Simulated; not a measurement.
# Br4Yb4O4, RPBE: a self-consistent calculation at fixed positions

Program: an electronic-structure code (development build), plane waves with its own PAW datasets. The cell is strained, with displaced atoms. It was generated, and needn't be a real material.

## Input

Lengths are in Å, energies in eV and positions fractional. Keys for the starting density, mixing and convergence are left out.

```yaml
crystal:
  lattice:
    - [7.566445, -0.021407, 0.139682]
    - [-0.010704, 3.557776, -0.05884]
    - [3.936553, -0.139883, 8.08867]
  atoms:
    - { symbol: Br, position: [0.167415, 0.525116, 0.652072] }
    - { symbol: Br, position: [0.653959, 0.528458, 0.677479] }
    - { symbol: Br, position: [0.094987, 0.001651, 0.33215] }
    - { symbol: Br, position: [0.585692, 0.006581, 0.304636] }
    - { symbol: Yb, position: [0.433876, 0.483932, 0.127715] }
    - { symbol: Yb, position: [0.93087, 0.470822, 0.137793] }
    - { symbol: Yb, position: [0.312642, 0.980968, 0.875659] }
    - { symbol: Yb, position: [0.831698, 0.999819, 0.860593] }
    - { symbol: O, position: [0.015445, 0.02748, 0.992845] }
    - { symbol: O, position: [0.515811, 0.978049, 0.985363] }
    - { symbol: O, position: [0.237156, 0.535849, 0.016802] }
    - { symbol: O, position: [0.732692, 0.477972, 0.993899] }
kpoints:
  mp_grid: { grid: [3, 5, 3], shift: [0.5, 0.5, 0.5] }
magnetization:
  spin_polarized: false
scf:
  occupations: { method: fermi_dirac, width: 0.0369 }
  lower_state_search: "off"
hamiltonian:
  pseudopotentials: { kind: paw }
  xc: rpbe
basis:
  ecutwfc: 420
```

## Result

- Free energy: -68677.1740 eV per cell, -5723.0978 eV per atom (its zero depends on the PAW datasets)
- Energy extrapolated to zero smearing: -68677.0799 eV per cell
- Valence electrons: 148
- k-points at the start of the run: 23
- Spin: not polarised

Electrons near each atom are the smooth valence density's integral over a sphere (radii in Å: Br 1.40, Yb 1.40, O 0.95). The spheres may overlap, only waves up to 11 Å⁻¹ are summed, and the values aren't ionic charges.

| Atom | Electrons |
|---|---|
| Br 1 | 6.15 |
| Br 2 | 6.17 |
| Br 3 | 6.17 |
| Br 4 | 6.20 |
| Yb 5 | 22.51 |
| Yb 6 | 22.47 |
| Yb 7 | 22.57 |
| Yb 8 | 22.43 |
| O 9 | 5.90 |
| O 10 | 5.83 |
| O 11 | 5.88 |
| O 12 | 5.86 |

Long-wave Fourier components of the smooth valence density, as the integral over the cell of the density times exp(-iG·r), in electrons:

| h k l | d, Å | Re | Im |
|---|---|---|---|
| 0 0 1 | 8.011 | 71.9 | -0.36 |
| 1 0 1 | 6.940 | -2.05 | 0.35 |
| 1 0 0 | 6.742 | 1.38 | -1.33 |
| 1 0 2 | 4.442 | -2.21 | -3.29 |
| 1 0 -1 | 4.288 | -0.22 | -1.95 |
| 0 0 2 | 4.006 | 4.15 | -0.41 |
| 2 0 1 | 3.781 | 0.34 | 1.30 |
| 0 1 0 | 3.556 | 0.41 | -1.57 |
| 2 0 2 | 3.470 | -2.87 | -39.2 |
| 2 0 0 | 3.371 | 1.63 | 36.9 |
| 0 1 -1 | 3.290 | 7.08 | -41.6 |
| 0 1 1 | 3.212 | -5.16 | 37.3 |
| 1 -1 1 | 3.189 | -1.57 | 3.14 |
| 1 1 0 | 3.158 | 6.39 | -4.30 |

This state isn't known to be the ground state.
